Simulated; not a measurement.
# Se6Al4, PBE: a self-consistent calculation at fixed positions

Program: an electronic-structure code (development build), plane waves with its own PAW datasets. The cell is strained, with displaced atoms. It was generated, and needn't be a real material.

## Input

Lengths are in Å, energies in eV and positions fractional. Keys for the starting density, mixing and convergence are left out.

```yaml
crystal:
  lattice:
    - [-0.175437, 6.700632, -0.222602]
    - [5.917463, -3.502553, 0.186202]
    - [3.693991, 0.108753, -6.315006]
  atoms:
    - { symbol: Se, position: [0.753741, 0.338843, 0.994699] }
    - { symbol: Se, position: [0.584248, 0.326647, 0.498688] }
    - { symbol: Se, position: [0.082321, 0.002022, 0.999167] }
    - { symbol: Se, position: [0.921108, 0.996615, 0.50483] }
    - { symbol: Se, position: [0.422128, 0.670207, 0.004777] }
    - { symbol: Se, position: [0.255583, 0.676175, 0.49648] }
    - { symbol: Al, position: [0.455768, 0.083704, 0.877917] }
    - { symbol: Al, position: [0.63486, 0.09196, 0.366515] }
    - { symbol: Al, position: [0.13073, 0.414303, 0.875262] }
    - { symbol: Al, position: [0.294175, 0.415236, 0.373635] }
kpoints:
  mp_grid: { grid: [4, 4, 3], shift: [0.5, 0.0, 0.0] }
magnetization:
  spin_polarized: false
scf:
  occupations: { method: cold, width: 0.0435 }
  lower_state_search: "off"
hamiltonian:
  pseudopotentials: { kind: paw }
  xc: pbe
basis:
  ecutwfc: 420
```

## Result

- Free energy: -34972.2493 eV per cell, -3497.2249 eV per atom (its zero depends on the PAW datasets)
- Energy extrapolated to zero smearing: -34972.2493 eV per cell
- Valence electrons: 108
- k-points at the start of the run: 24
- Spin: not polarised

Electrons near each atom are the smooth valence density's integral over a sphere (radii in Å: Se 1.40, Al 1.40). The spheres may overlap, only waves up to 11 Å⁻¹ are summed, and the values aren't ionic charges.

| Atom | Electrons |
|---|---|
| Se 1 | 15.27 |
| Se 2 | 15.22 |
| Se 3 | 15.11 |
| Se 4 | 15.07 |
| Se 5 | 15.21 |
| Se 6 | 15.22 |
| Al 7 | 2.32 |
| Al 8 | 2.34 |
| Al 9 | 2.27 |
| Al 10 | 2.30 |

Long-wave Fourier components of the smooth valence density, as its integral over the cell times exp(-iG·r), in electrons:

| h k l | d, Å | Re | Im |
|---|---|---|---|
| 0 0 1 | 6.352 | 0.07 | 0.00 |
| 1 -1 0 | 5.787 | -1.94 | 1.39 |
| 0 1 1 | 5.504 | -0.47 | 0.45 |
| 1 0 0 | 5.387 | -1.87 | -1.85 |
| 0 1 0 | 5.058 | 1.35 | -2.60 |
| 1 0 1 | 4.953 | 0.81 | 1.40 |
| 1 -1 -1 | 4.864 | -1.09 | 0.40 |
| 1 -1 1 | 3.863 | 1.32 | 0.27 |
| 0 1 2 | 3.615 | 3.64 | -0.49 |
| 1 0 -1 | 3.587 | 1.15 | -0.99 |
| 1 -2 -1 | 3.430 | 0.08 | -35.5 |
| 2 -1 0 | 3.342 | 37.4 | -1.14 |
| 1 1 1 | 3.285 | -1.05 | -36.4 |
| 0 1 -1 | 3.249 | -1.84 | -0.67 |

This state isn't known to be the ground state.
